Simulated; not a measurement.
# PrScO2, revPBE0: a self-consistent calculation at fixed positions

Program: an electronic-structure code (development build), plane waves with its own PAW datasets. The cell is a known structure type with other elements put in, then strained and with its atoms displaced. It was generated, and needn't be a real material.

## Input

Lengths are in Å, energies in eV and positions fractional. Keys for the starting density, mixing and convergence are left out.

```yaml
crystal:
  lattice:
    - [3.251653, 0.059591, 0.025754]
    - [-1.574219, 2.851167, 7.8e-05]
    - [0.009711, -1.895013, 5.737554]
  atoms:
    - { symbol: Pr, position: [0.424169, 0.878037, 0.423746], spin: 2.0 }
    - { symbol: Sc, position: [0.970857, 0.978062, 0.973254] }
    - { symbol: O, position: [0.228909, 0.500366, 0.774291] }
    - { symbol: O, position: [0.684881, 0.346203, 0.224418] }
kpoints:
  mp_grid: { grid: [4, 4, 2], shift: [0, 0, 0] }
magnetization:
  spin_polarized: true
scf:
  occupations: { method: fermi_dirac }
hamiltonian:
  pseudopotentials: { kind: paw }
  xc: revpbe0
basis:
  ecutwfc: 420
```

## Result

The hybrid ran on the mesh above. Its free energy and density were then corrected to a 6×7×3 mesh, by adding the change that a revPBE run showed between the two meshes.

- Free energy: -10221.3865 eV per cell, -2555.3466 eV per atom (its zero depends on the PAW datasets)
- Valence electrons: 36
- k-points at the start of the run: 20
- Spin: collinear
- Total spin moment of the cell: about 2.1 μB

Electrons near each atom are the smooth valence density's integral over a sphere (radii in Å: Pr 1.40, Sc 1.40, O 0.95). The spheres may overlap, only waves up to 11 Å⁻¹ are summed, and the values aren't ionic charges. The spin moments are the program's own, from other spheres that don't overlap.

| Atom | Electrons | Spin moment, μB |
|---|---|---|
| Pr 1 | 10.90 | 1.87 |
| Sc 2 | 9.77 | -0.12 |
| O 3 | 5.69 | -0.01 |
| O 4 | 5.87 | 0.01 |

Long-wave Fourier components of the smooth valence density, as its integral over the cell times exp(-iG·r), in electrons:

| h k l | d, Å | Re | Im |
|---|---|---|---|
| 0 0 1 | 5.745 | 1.78 | -3.11 |
| 0 0 2 | 2.873 | 0.40 | 6.39 |
| 1 0 0 | 2.844 | 0.19 | -1.71 |
| 0 1 -1 | 2.836 | 3.51 | -0.29 |
| 1 -1 0 | 2.748 | -1.64 | 2.35 |
| 0 1 0 | 2.738 | 2.70 | 0.71 |
| 1 0 -1 | 2.713 | 2.48 | -2.10 |
| 1 -1 1 | 2.659 | 2.16 | 3.73 |
| 1 0 1 | 2.412 | 14.1 | 6.90 |
| 0 1 -2 | 2.385 | 15.2 | 1.66 |
| 1 -1 -1 | 2.331 | 13.8 | -4.43 |
| 0 1 1 | 2.219 | -0.32 | -3.61 |
| 1 0 -2 | 2.189 | 0.57 | 0.34 |
| 1 -1 2 | 2.177 | 2.00 | -0.17 |

This state isn't known to be the ground state. A hybrid can settle in a wrong state on a partly filled d or f shell, so these values are doubtful.
